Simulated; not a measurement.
# EuCl2, LDA +U with spin-orbit coupling: a self-consistent calculation at fixed positions

Program: an electronic-structure code (development build), plane waves with its own PAW datasets. The cell is a known structure type with other elements put in, at an estimated volume. It was generated, and needn't be a real material.

## Input

Lengths are in Å, energies in eV and positions fractional. Keys for the starting density, mixing and convergence are left out.

```yaml
crystal:
  lattice:
    - [0.0, 3.43501407, 3.43501407]
    - [3.43501407, 0.0, 3.43501407]
    - [3.43501407, 3.43501407, 0.0]
  atoms:
    - { symbol: Eu, position: [0.0, 0.0, 0.0] }
    - { symbol: Cl, position: [0.25, 0.25, 0.25] }
    - { symbol: Cl, position: [0.75, 0.75, 0.75] }
kpoints:
  mp_grid: { grid: [5, 5, 5], shift: [0.0, 0.0, 0.0] }
magnetization:
  noncollinear: true
  spin_orbit: true
scf:
  occupations: { method: fermi_dirac }
hamiltonian:
  pseudopotentials: { kind: paw_fr }
  xc: lda
  hubbard:
    projectors: all-electron-ortho-atomic
    sites: [{ species: Eu, l: f, u: 3.44, j: 0.68 }]
basis:
  ecutwfc: 420
```

## Result

- Free energy: -10665.7154 eV per cell, -3555.2385 eV per atom (its zero depends on the PAW datasets)
- Energy extrapolated to zero smearing: -10665.6335 eV per cell
- Valence electrons: 31
- k-points at the start of the run: 63 (the crystal's symmetry wasn't imposed)
- Spin: spinor wavefunctions, with every site's spin moment under 0.01 μB

Electrons near each atom are the smooth valence density's integral over a sphere (radii in Å: Eu 1.40, Cl 1.28). The spheres may overlap, only waves up to 11 Å⁻¹ are summed, and the values aren't ionic charges.

| Atom | Electrons |
|---|---|
| Eu 1 | 14.68 |
| Cl 2 | 6.22 |
| Cl 3 | 6.22 |

Eigenvalues of the Hubbard occupation matrices (spin and orbital together):

- Eu 1 4f: 0.00 0.00 0.00 0.00 0.01 0.01 0.34 0.34 1.00 1.00 1.00 1.00 1.00 1.00

Long-wave Fourier components of the smooth valence density, as the integral over the cell of the density times exp(-iG·r), in electrons:

| h k l | d, Å | Re | Im |
|---|---|---|---|
| 0 0 1 | 3.966 | 11.8 | 0.00 |
| 0 1 0 | 3.966 | 11.8 | 0.00 |
| 1 0 0 | 3.966 | 11.8 | 0.00 |
| 1 1 1 | 3.966 | 11.8 | 0.00 |
| 0 1 1 | 3.435 | 2.44 | 0.00 |
| 1 0 1 | 3.435 | 2.44 | 0.00 |
| 1 1 0 | 3.435 | 2.46 | 0.00 |
| 0 1 -1 | 2.429 | 12.7 | 0.00 |
| 1 0 -1 | 2.429 | 12.7 | 0.00 |
| 1 1 2 | 2.429 | 12.7 | 0.00 |
| 1 2 1 | 2.429 | 12.7 | 0.00 |
| 1 -1 0 | 2.429 | 12.7 | 0.00 |
| 2 1 1 | 2.429 | 12.7 | 0.00 |
| 0 1 2 | 2.071 | 6.31 | 0.00 |

A later search on this cell and these settings reached a state 1386 meV per atom lower, so the state above isn't the ground state.
